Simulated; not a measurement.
# Sb4Nd2Fe2, r2SCAN +U: a self-consistent calculation at fixed positions

Program: an electronic-structure code (development build), plane waves with its own PAW datasets. The cell is a known structure type with other elements put in, at an estimated volume. It was generated, and needn't be a real material.

## Input

Lengths are in Å, energies in eV and positions fractional. Keys for the starting density, mixing and convergence are left out.

```yaml
crystal:
  lattice:
    - [4.37932928, 0.0, 0.0]
    - [0.0, 4.37932928, 0.0]
    - [0.0, 0.0, 9.60636395]
  atoms:
    - { symbol: Sb, position: [0.75, 0.25, 0.5], spin: 0.0 }
    - { symbol: Sb, position: [0.25, 0.75, 0.5], spin: 0.0 }
    - { symbol: Sb, position: [0.25, 0.25, 0.6564], spin: 0.0 }
    - { symbol: Sb, position: [0.75, 0.75, 0.3436], spin: 0.0 }
    - { symbol: Nd, position: [0.25, 0.25, 0.2622], spin: 3.0 }
    - { symbol: Nd, position: [0.75, 0.75, 0.7378], spin: -3.0 }
    - { symbol: Fe, position: [0.75, 0.25, 0.0], spin: 4.0 }
    - { symbol: Fe, position: [0.25, 0.75, 0.0], spin: -4.0 }
kpoints:
  mp_grid: { grid: [4, 4, 2], shift: [0.0, 0.0, 0.5] }
magnetization:
  spin_polarized: true
scf:
  occupations: { method: fermi_dirac, width: 0.0241 }
hamiltonian:
  pseudopotentials: { kind: paw }
  xc: r2scan
  hubbard:
    projectors: all-electron-ortho-atomic
    sites:
      - { species: Fe, l: d, u: 5.16, j: 0.75 }
      - { species: Nd, l: f, u: 8.12, j: 0.67 }
basis:
  ecutwfc: 500
```

## Result

- Free energy: -49649.5230 eV per cell, -6206.1904 eV per atom (its zero depends on the PAW datasets)
- Energy extrapolated to zero smearing: -49649.5205 eV per cell
- Valence electrons: 120
- k-points at the start of the run: 16 (the crystal's symmetry wasn't imposed)
- Spin: collinear
- Total spin moment of the cell: about 0.0 μB

Electrons near each atom are the smooth valence density's integral over a sphere (radii in Å: Sb 1.40, Nd 1.40, Fe 1.40). The spheres may overlap, only waves up to 11 Å⁻¹ are summed, and the values aren't ionic charges. The spin moments are the program's own, from other spheres that don't overlap.

| Atom | Electrons | Spin moment, μB |
|---|---|---|
| Sb 1 | 13.68 | 0.00 |
| Sb 2 | 13.68 | 0.00 |
| Sb 3 | 13.52 | 0.00 |
| Sb 4 | 13.52 | 0.00 |
| Nd 5 | 11.61 | 3.13 |
| Nd 6 | 11.61 | -3.13 |
| Fe 7 | 15.03 | 3.03 |
| Fe 8 | 15.03 | -3.03 |

Long-wave Fourier components of the smooth valence density, as its integral over the cell times exp(-iG·r), in electrons:

| h k l | d, Å | Re | Im |
|---|---|---|---|
| 0 0 1 | 9.606 | -14.9 | 0.00 |
| 0 0 2 | 4.803 | 22.6 | 0.00 |
| 0 1 1 | 3.985 | 0.67 | 0.00 |
| 0 1 -1 | 3.985 | -0.67 | 0.00 |
| 1 0 1 | 3.985 | 0.65 | 0.00 |
| 1 0 -1 | 3.985 | -0.65 | 0.00 |
| 0 1 2 | 3.236 | -15.0 | 0.00 |
| 0 1 -2 | 3.236 | 15.0 | 0.00 |
| 1 0 2 | 3.236 | -15.0 | 0.00 |
| 1 0 -2 | 3.236 | 15.0 | 0.00 |
| 0 0 3 | 3.202 | 26.8 | 0.00 |
| 1 1 0 | 3.097 | 9.79 | 0.00 |
| 1 -1 0 | 3.097 | -9.79 | 0.00 |
| 1 1 1 | 2.947 | 15.8 | 0.00 |

This state isn't known to be the ground state. An open f shell has many self-consistent states, and a run often ends in a higher one.
